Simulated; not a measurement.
# O2Ho2Se, PBE: a self-consistent calculation at fixed positions

Program: an electronic-structure code (development build), plane waves with its own PAW datasets. The cell is strained, with displaced atoms. It was generated, and needn't be a real material.

## Input

Lengths are in Å, energies in eV and positions fractional. Keys for the starting density, mixing and convergence are left out.

```yaml
crystal:
  lattice:
    - [3.838073, 0.074827, 0.044788]
    - [-1.854234, 3.345101, -0.028809]
    - [0.079599, -0.013165, 6.809331]
  atoms:
    - { symbol: O, position: [0.360799, 0.686706, 0.619211] }
    - { symbol: O, position: [0.688598, 0.355258, 0.371717] }
    - { symbol: Ho, position: [0.309717, 0.609983, 0.285236] }
    - { symbol: Ho, position: [0.665652, 0.290167, 0.705728] }
    - { symbol: Se, position: [0.9782, 0.97522, 0.007018] }
kpoints:
  mp_grid: { grid: [5, 5, 3], shift: [0.0, 0.5, 0.0] }
magnetization:
  spin_polarized: false
scf:
  occupations: { method: fermi_dirac }
  lower_state_search: "off"
hamiltonian:
  pseudopotentials: { kind: paw }
  xc: pbe
basis:
  ecutwfc: 420
```

## Result

- Free energy: -29246.1631 eV per cell, -5849.2326 eV per atom (its zero depends on the PAW datasets)
- Energy extrapolated to zero smearing: -29245.5308 eV per cell
- Valence electrons: 70
- k-points at the start of the run: 38
- Spin: not polarised

Electrons near each atom are the smooth valence density's integral over a sphere (radii in Å: O 0.95, Ho 1.40, Se 1.40). The spheres may overlap, only waves up to 11 Å⁻¹ are summed, and the values aren't ionic charges.

| Atom | Electrons |
|---|---|
| O 1 | 5.68 |
| O 2 | 5.68 |
| Ho 3 | 19.05 |
| Ho 4 | 19.02 |
| Se 5 | 15.11 |

Long-wave Fourier components of the smooth valence density, as its integral over the cell times exp(-iG·r), in electrons:

| h k l | d, Å | Re | Im |
|---|---|---|---|
| 0 0 1 | 6.808 | -2.73 | -1.16 |
| 0 0 2 | 3.404 | -13.8 | -2.50 |
| 1 0 0 | 3.393 | -6.10 | 1.42 |
| 0 1 0 | 3.381 | -8.22 | -2.33 |
| 1 -1 0 | 3.282 | -7.74 | 3.42 |
| 1 0 1 | 3.059 | -0.93 | -2.34 |
| 0 1 -1 | 3.033 | 1.61 | -4.53 |
| 0 1 1 | 3.022 | 33.1 | 10.1 |
| 1 0 -1 | 3.014 | 35.3 | 3.66 |
| 1 -1 1 | 2.982 | 33.6 | -6.01 |
| 1 -1 -1 | 2.931 | 1.45 | 4.71 |
| 1 0 2 | 2.425 | 21.2 | 3.60 |
| 0 1 -2 | 2.404 | 21.7 | 8.53 |
| 0 1 2 | 2.393 | 17.0 | 0.66 |

This state isn't known to be the ground state.
